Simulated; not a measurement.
# Cs4F8O2Te2, a composed functional: a self-consistent calculation at fixed positions

Program: an electronic-structure code (development build), plane waves with its own PAW datasets. The cell is strained, with displaced atoms. It was generated, and needn't be a real material.

## Input

Lengths are in Å, energies in eV and positions fractional. Keys for the starting density, mixing and convergence are left out.

```yaml
crystal:
  lattice:
    - [6.900309, -0.007339, 0.005994]
    - [3.458178, -7.509768, -0.008777]
    - [-0.00642, -0.011534, -7.389398]
  atoms:
    - { symbol: Cs, position: [0.565531, 0.859844, 0.764126] }
    - { symbol: Cs, position: [0.422075, 0.144989, 0.25528] }
    - { symbol: F, position: [0.103667, 0.229097, 0.953912] }
    - { symbol: F, position: [0.900288, 0.775551, 0.452649] }
    - { symbol: F, position: [0.323375, 0.80783, 0.059686] }
    - { symbol: F, position: [0.659536, 0.216692, 0.539741] }
    - { symbol: F, position: [0.873763, 0.77976, 0.049589] }
    - { symbol: F, position: [0.118273, 0.210015, 0.555734] }
    - { symbol: F, position: [0.685485, 0.206751, 0.94854] }
    - { symbol: F, position: [0.330748, 0.779524, 0.446536] }
    - { symbol: Cs, position: [0.249835, 0.492721, 0.75757] }
    - { symbol: Cs, position: [0.745705, 0.494566, 0.252053] }
    - { symbol: O, position: [0.790238, 0.44938, 0.753272] }
    - { symbol: O, position: [0.213025, 0.554368, 0.252082] }
    - { symbol: Te, position: [0.883, 0.219474, 0.756971] }
    - { symbol: Te, position: [0.107728, 0.772515, 0.252093] }
kpoints:
  mp_grid: { grid: [3, 3, 3], shift: [0.5, 0.0, 0.5] }
magnetization:
  spin_polarized: false
scf:
  occupations: { method: fermi_dirac, width: 0.0656 }
  lower_state_search: "off"
hamiltonian:
  pseudopotentials: { kind: paw }
  xc: { exchange: r2scan, correlation: pbe }
basis:
  ecutwfc: 500
```

## Result

- Free energy: -44355.6701 eV per cell, -2772.2294 eV per atom (its zero depends on the PAW datasets)
- Energy extrapolated to zero smearing: -44355.6701 eV per cell
- Valence electrons: 136
- k-points at the start of the run: 14
- Spin: not polarised

Electrons near each atom are the smooth valence density's integral over a sphere (radii in Å: Cs 1.40, F 0.96, O 0.95, Te 1.40). The spheres may overlap, only waves up to 11 Å⁻¹ are summed, and the values aren't ionic charges.

| Atom | Electrons |
|---|---|
| Cs 1 | 6.70 |
| Cs 2 | 6.70 |
| F 3 | 6.73 |
| F 4 | 6.75 |
| F 5 | 6.73 |
| F 6 | 6.71 |
| F 7 | 6.73 |
| F 8 | 6.73 |
| F 9 | 6.77 |
| F 10 | 6.73 |
| Cs 11 | 6.69 |
| Cs 12 | 6.69 |
| O 13 | 5.83 |
| O 14 | 5.97 |
| Te 15 | 14.57 |
| Te 16 | 14.92 |

Long-wave Fourier components of the smooth valence density, as its integral over the cell times exp(-iG·r), in electrons:

| h k l | d, Å | Re | Im |
|---|---|---|---|
| 0 1 0 | 7.506 | 0.15 | -0.53 |
| 0 0 1 | 7.389 | 0.94 | -0.76 |
| 1 1 0 | 6.275 | 16.1 | 0.21 |
| 1 0 0 | 6.265 | 19.1 | 0.12 |
| 0 1 1 | 5.274 | 36.2 | -0.11 |
| 0 1 -1 | 5.258 | -34.4 | -1.02 |
| 1 0 -1 | 4.785 | 23.4 | 1.76 |
| 1 1 -1 | 4.784 | -23.0 | -1.76 |
| 1 1 1 | 4.782 | 20.5 | -2.55 |
| 1 0 1 | 4.772 | -21.3 | 2.21 |
| 1 2 0 | 4.055 | -20.2 | -2.04 |
| 1 -1 0 | 4.047 | -23.8 | -0.68 |
| 0 2 0 | 3.753 | -48.7 | -0.14 |
| 0 0 2 | 3.695 | -9.17 | 2.64 |

This state isn't known to be the ground state.
